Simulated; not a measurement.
# Ni2LuGa2, PBE: a self-consistent calculation at fixed positions

Program: an electronic-structure code (development build), plane waves with its own PAW datasets. The cell is a known structure type with other elements put in, then strained and with its atoms displaced. It was generated, and needn't be a real material.

## Input

Lengths are in Å, energies in eV and positions fractional. Keys for the starting density, mixing and convergence are left out.

```yaml
crystal:
  lattice:
    - [-0.000723, 3.884982, -0.001317]
    - [3.893399, -0.000723, -0.00078]
    - [1.947373, 1.943878, -5.158104]
  atoms:
    - { symbol: Ni, position: [0.746512, 0.246116, 0.499722] }
    - { symbol: Ni, position: [0.233443, 0.734433, 0.499258] }
    - { symbol: Lu, position: [0.00686, 0.007841, 0.997595] }
    - { symbol: Ga, position: [0.375708, 0.373787, 0.2444] }
    - { symbol: Ga, position: [0.627186, 0.625825, 0.752811] }
kpoints:
  mp_grid: { grid: [5, 5, 4], shift: [0.0, 0.5, 0.0] }
magnetization:
  spin_polarized: false
scf:
  occupations: { method: fermi_dirac }
  lower_state_search: "off"
hamiltonian:
  pseudopotentials: { kind: paw }
  xc: pbe
basis:
  ecutwfc: 420
```

## Result

- Free energy: -33980.3959 eV per cell, -6796.0792 eV per atom (its zero depends on the PAW datasets)
- Energy extrapolated to zero smearing: -33980.3346 eV per cell
- Valence electrons: 87
- k-points at the start of the run: 51
- Spin: not polarised

Electrons near each atom are the smooth valence density's integral over a sphere (radii in Å: Ni 1.38, Lu 1.40, Ga 1.40). The spheres may overlap, only waves up to 11 Å⁻¹ are summed, and the values aren't ionic charges.

| Atom | Electrons |
|---|---|
| Ni 1 | 17.81 |
| Ni 2 | 17.82 |
| Lu 3 | 22.86 |
| Ga 4 | 12.51 |
| Ga 5 | 12.53 |

Long-wave Fourier components of the smooth valence density, as its integral over the cell times exp(-iG·r), in electrons:

| h k l | d, Å | Re | Im |
|---|---|---|---|
| 0 0 1 | 5.157 | -10.4 | 0.23 |
| 0 1 1 | 3.643 | 5.45 | -0.73 |
| 0 1 0 | 3.642 | 3.77 | -1.02 |
| 1 0 1 | 3.636 | 3.09 | -0.61 |
| 1 0 0 | 3.635 | 6.05 | -0.62 |
| 1 -1 0 | 2.751 | 7.46 | -0.13 |
| 1 1 1 | 2.750 | 7.69 | -4.55 |
| 0 0 2 | 2.579 | 23.9 | 0.34 |
| 0 1 2 | 2.578 | 25.5 | -0.16 |
| 0 1 -1 | 2.577 | 27.9 | -1.04 |
| 1 0 2 | 2.575 | 27.7 | -0.04 |
| 1 0 -1 | 2.574 | 26.0 | -1.18 |
| 1 -1 1 | 2.427 | 39.4 | 0.44 |
| 1 1 2 | 2.427 | 39.7 | 2.23 |

This state isn't known to be the ground state.
